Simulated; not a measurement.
# K2Ge2As2, a composed functional: a self-consistent calculation at fixed positions

Program: an electronic-structure code (development build), plane waves with its own PAW datasets. The cell is a known structure type with other elements put in, then strained and with its atoms displaced. It was generated, and needn't be a real material.

## Input

Lengths are in Å, energies in eV and positions fractional. Keys for the starting density, mixing and convergence are left out.

```yaml
crystal:
  lattice:
    - [2.148354, 3.511074, -0.09499]
    - [-1.957096, 3.400651, -0.106252]
    - [0.03402, -0.350991, 12.837608]
  atoms:
    - { symbol: K, position: [0.323355, 0.343927, 0.706681] }
    - { symbol: K, position: [0.681252, 0.655983, 0.196502] }
    - { symbol: Ge, position: [0.994779, 0.008031, 0.005608] }
    - { symbol: Ge, position: [0.001503, 0.00164, 0.504454] }
    - { symbol: As, position: [0.339642, 0.327795, 0.392519] }
    - { symbol: As, position: [0.670073, 0.687596, 0.886442] }
kpoints:
  mp_grid: { grid: [5, 5, 2], shift: [0.5, 0.5, 0.0] }
magnetization:
  spin_polarized: false
scf:
  occupations: { method: gaussian, width: 0.0206 }
  lower_state_search: "off"
hamiltonian:
  pseudopotentials: { kind: paw }
  xc: { exchange: { rpw86: 0.64, rpbe: 0.36 }, correlation: lyp }
basis:
  ecutwfc: 420
```

## Result

- Free energy: -21498.3540 eV per cell, -3583.0590 eV per atom (its zero depends on the PAW datasets)
- Energy extrapolated to zero smearing: -21498.3540 eV per cell
- Valence electrons: 76
- k-points at the start of the run: 26
- Spin: not polarised

Electrons near each atom are the smooth valence density's integral over a sphere (radii in Å: K 1.40, Ge 1.40, As 1.40). The spheres may overlap, only waves up to 11 Å⁻¹ are summed, and the values aren't ionic charges.

| Atom | Electrons |
|---|---|
| K 1 | 7.85 |
| K 2 | 7.83 |
| Ge 3 | 12.65 |
| Ge 4 | 12.67 |
| As 5 | 13.92 |
| As 6 | 13.90 |

Long-wave Fourier components of the smooth valence density, as its integral over the cell times exp(-iG·r), in electrons:

| h k l | d, Å | Re | Im |
|---|---|---|---|
| 0 0 1 | 12.822 | 0.15 | 0.50 |
| 0 0 2 | 6.411 | 17.9 | 16.6 |
| 0 0 3 | 4.274 | -1.96 | -1.87 |
| 1 0 0 | 3.613 | 4.86 | 0.63 |
| 1 0 -1 | 3.498 | 2.87 | 18.3 |
| 1 0 1 | 3.457 | -1.95 | 18.0 |
| 1 1 0 | 3.448 | 2.78 | 0.60 |
| 0 1 0 | 3.443 | 5.21 | -0.23 |
| 1 1 -1 | 3.378 | -3.48 | -15.6 |
| 0 1 -1 | 3.354 | 4.39 | 17.0 |
| 0 1 1 | 3.296 | -3.14 | 17.5 |
| 1 1 1 | 3.283 | 1.17 | -17.4 |
| 0 0 4 | 3.205 | 3.85 | 14.6 |
| 1 0 -2 | 3.179 | 21.6 | 9.14 |

This state isn't known to be the ground state.
